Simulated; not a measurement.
# K2ScF6Na, a composed functional: a self-consistent calculation at fixed positions

Program: an electronic-structure code (development build), plane waves with its own PAW datasets. The cell is strained, with displaced atoms. It was generated, and needn't be a real material.

## Input

Lengths are in Å, energies in eV and positions fractional. Keys for the starting density, mixing and convergence are left out.

```yaml
crystal:
  lattice:
    - [0.03035, 4.209121, 4.210579]
    - [4.256832, 0.008923, 4.232007]
    - [4.198105, 4.171822, 0.067649]
  atoms:
    - { symbol: K, position: [0.236987, 0.260334, 0.315517] }
    - { symbol: K, position: [0.73782, 0.752095, 0.775604] }
    - { symbol: Sc, position: [0.053262, 0.974035, 0.990714] }
    - { symbol: F, position: [0.738992, 0.259357, 0.280238] }
    - { symbol: F, position: [0.287554, 0.739244, 0.258108] }
    - { symbol: F, position: [0.261444, 0.735864, 0.713273] }
    - { symbol: F, position: [0.748105, 0.251157, 0.778501] }
    - { symbol: F, position: [0.273521, 0.23451, 0.781854] }
    - { symbol: F, position: [0.708682, 0.803071, 0.208317] }
    - { symbol: Na, position: [0.466153, 0.488033, 0.486466] }
kpoints:
  mp_grid: { grid: [4, 4, 4], shift: [0.0, 0.0, 0.0] }
magnetization:
  spin_polarized: false
scf:
  occupations: { method: fermi_dirac }
  lower_state_search: "off"
hamiltonian:
  pseudopotentials: { kind: paw }
  xc: { exchange: r2scan, correlation: pbe }
basis:
  ecutwfc: 500
```

## Result

- Free energy: -11587.4487 eV per cell, -1158.7449 eV per atom (its zero depends on the PAW datasets)
- Energy extrapolated to zero smearing: -11587.4487 eV per cell
- Valence electrons: 80
- k-points at the start of the run: 36
- Spin: not polarised

Electrons near each atom are the smooth valence density's integral over a sphere (radii in Å: K 1.40, Sc 1.40, F 0.96, Na 1.40). The spheres may overlap, only waves up to 11 Å⁻¹ are summed, and the values aren't ionic charges.

| Atom | Electrons |
|---|---|
| K 1 | 7.83 |
| K 2 | 7.83 |
| Sc 3 | 9.46 |
| F 4 | 6.76 |
| F 5 | 6.81 |
| F 6 | 6.74 |
| F 7 | 6.73 |
| F 8 | 6.78 |
| F 9 | 6.73 |
| Na 10 | 10.00 |

Long-wave Fourier components of the smooth valence density, as its integral over the cell times exp(-iG·r), in electrons:

| h k l | d, Å | Re | Im |
|---|---|---|---|
| 1 1 1 | 4.885 | -3.03 | -4.13 |
| 0 1 0 | 4.871 | 1.37 | 0.35 |
| 1 0 0 | 4.838 | -5.00 | -4.09 |
| 0 0 1 | 4.781 | -0.08 | 0.21 |
| 0 1 1 | 4.212 | 15.9 | 4.33 |
| 1 1 0 | 4.187 | 14.6 | 0.21 |
| 1 0 1 | 4.186 | 13.8 | 6.85 |
| 1 2 1 | 3.001 | 11.0 | -0.32 |
| 1 -1 0 | 2.979 | 10.1 | 2.64 |
| 2 1 1 | 2.977 | 11.2 | 2.84 |
| 1 1 2 | 2.959 | 9.68 | 0.58 |
| 0 1 -1 | 2.944 | 12.5 | 2.82 |
| 1 0 -1 | 2.938 | 10.6 | 1.98 |
| 0 2 1 | 2.554 | 4.48 | -0.10 |

This state isn't known to be the ground state.
